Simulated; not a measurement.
# C2Rb2Pt, PBE: a self-consistent calculation at fixed positions

Program: an electronic-structure code (development build), plane waves with its own PAW datasets. The cell is a known structure type with other elements put in, then strained and with its atoms displaced. It was generated, and needn't be a real material.

## Input

Lengths are in Å, energies in eV and positions fractional. Keys for the starting density, mixing and convergence are left out.

```yaml
crystal:
  lattice:
    - [2.661326, 4.646402, -0.068277]
    - [-2.813129, 4.734046, 0.016532]
    - [-0.083712, -0.029488, 5.257757]
  atoms:
    - { symbol: C, position: [0.994323, 0.98372, 0.367963] }
    - { symbol: C, position: [0.004288, 0.010315, 0.673098] }
    - { symbol: Rb, position: [0.340929, 0.364579, 0.280814] }
    - { symbol: Rb, position: [0.644386, 0.674792, 0.696313] }
    - { symbol: Pt, position: [0.967686, 0.045653, 0.988243] }
kpoints:
  mp_grid: { grid: [4, 4, 4], shift: [0.5, 0.5, 0.0] }
magnetization:
  spin_polarized: false
scf:
  occupations: { method: fermi_dirac }
  lower_state_search: "off"
hamiltonian:
  pseudopotentials: { kind: paw }
  xc: pbe
basis:
  ecutwfc: 420
```

## Result

- Free energy: -19556.8905 eV per cell, -3911.3781 eV per atom (its zero depends on the PAW datasets)
- Energy extrapolated to zero smearing: -19556.8613 eV per cell
- Valence electrons: 44
- k-points at the start of the run: 32
- Spin: not polarised

Electrons near each atom are the smooth valence density's integral over a sphere (radii in Å: C 1.06, Rb 1.40, Pt 1.40). The spheres may overlap, only waves up to 11 Å⁻¹ are summed, and the values aren't ionic charges.

| Atom | Electrons |
|---|---|
| C 1 | 3.70 |
| C 2 | 4.24 |
| Rb 3 | 7.48 |
| Rb 4 | 7.48 |
| Pt 5 | 17.62 |

Long-wave Fourier components of the smooth valence density, as its integral over the cell times exp(-iG·r), in electrons:

| h k l | d, Å | Re | Im |
|---|---|---|---|
| 0 0 1 | 5.256 | 7.78 | 1.30 |
| 0 1 0 | 4.793 | 13.6 | -3.17 |
| 1 1 0 | 4.688 | 16.6 | -0.73 |
| 1 0 0 | 4.660 | 13.5 | 2.65 |
| 0 1 1 | 3.580 | 2.90 | -2.02 |
| 1 0 -1 | 3.545 | 18.6 | 0.93 |
| 1 1 -1 | 3.519 | 0.56 | -1.30 |
| 0 1 -1 | 3.504 | 17.3 | -6.71 |
| 1 1 1 | 3.478 | 19.6 | 0.09 |
| 1 0 1 | 3.431 | 2.56 | 2.92 |
| 1 2 0 | 2.752 | 20.1 | -4.82 |
| 1 -1 0 | 2.735 | 19.8 | 5.76 |
| 2 1 0 | 2.677 | 20.1 | 1.03 |
| 0 0 2 | 2.628 | 2.13 | 1.12 |

This state isn't known to be the ground state.
